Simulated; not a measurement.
# O6Ti2Fe2, r2SCAN +U: a self-consistent calculation at fixed positions

Program: an electronic-structure code (development build), plane waves with its own PAW datasets. The cell matches entry 1539090 of the Crystallography Open Database, at 0.987 times its volume per atom.

## Input

Lengths are in Å, energies in eV and positions fractional. Keys for the starting density, mixing and convergence are left out.

```yaml
crystal:
  lattice:
    - [5.5142534, 0.0, 0.0]
    - [3.18802109, 4.49927431, 0.0]
    - [3.18802109, 1.64828183, 4.18648132]
  atoms:
    - { symbol: O, position: [0.555, 0.96, 0.235] }
    - { symbol: O, position: [0.235, 0.555, 0.96] }
    - { symbol: O, position: [0.96, 0.235, 0.555] }
    - { symbol: O, position: [0.445, 0.04, 0.765] }
    - { symbol: O, position: [0.765, 0.445, 0.04] }
    - { symbol: O, position: [0.04, 0.765, 0.445] }
    - { symbol: Ti, position: [0.142, 0.142, 0.142], spin: 1.0 }
    - { symbol: Ti, position: [0.858, 0.858, 0.858], spin: -1.0 }
    - { symbol: Fe, position: [0.358, 0.358, 0.358], spin: 4.0 }
    - { symbol: Fe, position: [0.642, 0.642, 0.642], spin: -4.0 }
kpoints:
  mp_grid: { grid: [4, 4, 4], shift: [0.0, 0.0, 0.0] }
magnetization:
  spin_polarized: true
scf:
  occupations: { method: fermi_dirac, width: 0.0163 }
hamiltonian:
  pseudopotentials: { kind: paw }
  xc: r2scan
  hubbard:
    projectors: all-electron-ortho-atomic
    sites:
      - { species: Fe, l: d, u: 6.41, j: 1.0 }
      - { species: Ti, l: d, u: 2.33, j: 0.58 }
basis:
  ecutwfc: 500
```

## Result

- Free energy: -17396.5451 eV per cell, -1739.6545 eV per atom (its zero depends on the PAW datasets)
- Energy extrapolated to zero smearing: -17396.5451 eV per cell
- Valence electrons: 92
- k-points at the start of the run: 36 (the crystal's symmetry wasn't imposed)
- Spin: collinear, with every site's spin moment under 0.01 μB

Electrons near each atom are the smooth valence density's integral over a sphere (radii in Å: O 0.95, Ti 1.40, Fe 1.40). The spheres may overlap, only waves up to 11 Å⁻¹ are summed, and the values aren't ionic charges.

| Atom | Electrons |
|---|---|
| O 1 | 5.80 |
| O 2 | 5.80 |
| O 3 | 5.80 |
| O 4 | 5.80 |
| O 5 | 5.80 |
| O 6 | 5.80 |
| Ti 7 | 11.61 |
| Ti 8 | 11.61 |
| Fe 9 | 15.67 |
| Fe 10 | 15.67 |

Long-wave Fourier components of the smooth valence density, as its integral over the cell times exp(-iG·r), in electrons:

| h k l | d, Å | Re | Im |
|---|---|---|---|
| 1 1 1 | 4.675 | 7.66 | 0.00 |
| 1 0 0 | 4.186 | -4.12 | -0.01 |
| 0 1 0 | 4.186 | -4.13 | -0.01 |
| 0 0 1 | 4.186 | -4.13 | 0.02 |
| 1 0 1 | 3.719 | -12.9 | 0.02 |
| 1 1 0 | 3.719 | -12.9 | -0.01 |
| 0 1 1 | 3.719 | -12.9 | -0.01 |
| 2 1 1 | 2.739 | -28.1 | -0.03 |
| 1 2 1 | 2.739 | -28.1 | 0.01 |
| 1 1 2 | 2.739 | -28.1 | 0.02 |
| 1 -1 0 | 2.533 | 21.4 | 0.00 |
| 1 0 -1 | 2.533 | 21.4 | 0.00 |
| 0 1 -1 | 2.533 | 21.5 | 0.00 |
| 2 2 1 | 2.363 | 1.06 | 0.02 |

This state isn't known to be the ground state.
